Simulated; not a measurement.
# Ta4B8, r2SCAN: a self-consistent calculation at fixed positions

Program: an electronic-structure code (development build), plane waves with its own PAW datasets. The cell is strained, with displaced atoms. It was generated, and needn't be a real material.

## Input

Lengths are in Å, energies in eV and positions fractional. Keys for the starting density, mixing and convergence are left out.

```yaml
crystal:
  lattice:
    - [6.318867, -0.022152, -0.02481]
    - [-3.178618, 5.414862, 0.016541]
    - [-0.013159, 0.002533, 3.345227]
  atoms:
    - { symbol: Ta, position: [0.997675, 0.989306, 0.065253] }
    - { symbol: Ta, position: [0.008069, 0.472982, 4.5e-05] }
    - { symbol: Ta, position: [0.493306, 0.998931, 0.962199] }
    - { symbol: Ta, position: [0.48759, 0.472064, 0.063326] }
    - { symbol: B, position: [0.202329, 0.338207, 0.508088] }
    - { symbol: B, position: [0.154885, 0.830285, 0.516697] }
    - { symbol: B, position: [0.639205, 0.305201, 0.419718] }
    - { symbol: B, position: [0.699162, 0.860771, 0.527261] }
    - { symbol: B, position: [0.338103, 0.183845, 0.461559] }
    - { symbol: B, position: [0.304221, 0.678602, 0.446617] }
    - { symbol: B, position: [0.857255, 0.117262, 0.527912] }
    - { symbol: B, position: [0.774761, 0.665282, 0.495099] }
kpoints:
  mp_grid: { grid: [4, 4, 5], shift: [0.0, 0.5, 0.0] }
magnetization:
  spin_polarized: false
scf:
  occupations: { method: gaussian, width: 0.0171 }
  lower_state_search: "off"
hamiltonian:
  pseudopotentials: { kind: paw }
  xc: r2scan
basis:
  ecutwfc: 500
```

## Result

- Free energy: -41031.4421 eV per cell, -3419.2868 eV per atom (its zero depends on the PAW datasets)
- Energy extrapolated to zero smearing: -41031.4418 eV per cell
- Valence electrons: 76
- k-points at the start of the run: 40
- Spin: not polarised

Electrons near each atom are the smooth valence density's integral over a sphere (radii in Å: Ta 1.40, B 1.15). The spheres may overlap, only waves up to 11 Å⁻¹ are summed, and the values aren't ionic charges.

| Atom | Electrons |
|---|---|
| Ta 1 | 11.79 |
| Ta 2 | 11.40 |
| Ta 3 | 11.51 |
| Ta 4 | 11.92 |
| B 5 | 3.56 |
| B 6 | 3.29 |
| B 7 | 3.38 |
| B 8 | 3.94 |
| B 9 | 3.82 |
| B 10 | 3.32 |
| B 11 | 3.69 |
| B 12 | 3.45 |

Long-wave Fourier components of the smooth valence density, as the integral over the cell of the density times exp(-iG·r), in electrons:

| h k l | d, Å | Re | Im |
|---|---|---|---|
| 1 -1 0 | 5.472 | 2.17 | 0.58 |
| 1 0 0 | 5.438 | -0.42 | -1.82 |
| 0 1 0 | 5.404 | 1.40 | -2.76 |
| 0 0 1 | 3.345 | 15.7 | -5.23 |
| 2 -1 0 | 3.159 | -0.19 | 4.77 |
| 1 -2 0 | 3.139 | 0.13 | -0.26 |
| 1 1 0 | 3.120 | 0.01 | 2.97 |
| 1 -1 -1 | 2.864 | -0.67 | 6.07 |
| 1 0 -1 | 2.857 | 0.74 | -0.20 |
| 0 1 1 | 2.846 | -1.66 | 0.25 |
| 1 -1 1 | 2.845 | -3.24 | -5.97 |
| 0 1 -1 | 2.842 | 0.07 | -3.91 |
| 1 0 1 | 2.842 | -0.22 | -1.53 |
| 2 -2 0 | 2.736 | 19.3 | -3.19 |

This state isn't known to be the ground state.
